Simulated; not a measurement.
# BC2Se, r2SCAN with spin-orbit coupling: a self-consistent calculation at fixed positions

Program: an electronic-structure code (development build), plane waves with its own PAW datasets. The cell is a known structure type with other elements put in, at an estimated volume. It was generated, and needn't be a real material.

## Input

Lengths are in Å, energies in eV and positions fractional. Keys for the starting density, mixing and convergence are left out.

```yaml
crystal:
  lattice:
    - [3.035966, 0.0, 0.0]
    - [0.0, 3.005222, 0.0]
    - [0.0, 0.0, 4.307877]
  atoms:
    - { symbol: B, position: [0.5, 0.0, 0.124] }
    - { symbol: C, position: [0.0, 0.0, 0.866] }
    - { symbol: C, position: [0.0, 0.5, 0.631] }
    - { symbol: Se, position: [0.5, 0.5, 0.38] }
kpoints:
  mp_grid: { grid: [6, 6, 4], shift: [0.5, 0.0, 0.0] }
magnetization:
  noncollinear: true
  spin_orbit: true
scf:
  occupations: { method: fermi_dirac }
hamiltonian:
  pseudopotentials: { kind: paw_fr }
  xc: r2scan
basis:
  ecutwfc: 500
```

## Result

- Free energy: -6128.1842 eV per cell, -1532.0461 eV per atom (its zero depends on the PAW datasets)
- Energy extrapolated to zero smearing: -6128.1598 eV per cell
- Valence electrons: 27
- k-points at the start of the run: 36
- Spin: spinor wavefunctions, with every site's spin moment under 0.01 μB

Electrons near each atom are the smooth valence density's integral over a sphere (radii in Å: B 1.15, C 1.06, Se 1.40). The spheres may overlap, only waves up to 11 Å⁻¹ are summed, and the values aren't ionic charges.

| Atom | Electrons |
|---|---|
| B 1 | 3.38 |
| C 2 | 3.66 |
| C 3 | 4.03 |
| Se 4 | 16.27 |

Long-wave Fourier components of the smooth valence density, as its integral over the cell times exp(-iG·r), in electrons:

| h k l | d, Å | Re | Im |
|---|---|---|---|
| 0 0 1 | 4.308 | -7.95 | -5.79 |
| 1 0 0 | 3.036 | -7.65 | 0.00 |
| 0 1 0 | 3.005 | -9.41 | 0.00 |
| 1 0 1 | 2.482 | 6.16 | 9.80 |
| 1 0 -1 | 2.482 | 6.16 | -9.80 |
| 0 1 1 | 2.465 | 10.0 | 5.76 |
| 0 1 -1 | 2.465 | 10.0 | -5.76 |
| 0 0 2 | 2.154 | 0.33 | 7.69 |
| 1 1 0 | 2.136 | 7.62 | 0.00 |
| 1 -1 0 | 2.136 | 7.62 | 0.00 |
| 1 1 1 | 1.913 | -4.31 | -4.84 |
| 1 1 -1 | 1.913 | -4.31 | 4.84 |
| 1 -1 1 | 1.913 | -4.31 | -4.84 |
| 1 -1 -1 | 1.913 | -4.31 | 4.84 |

This state isn't known to be the ground state.
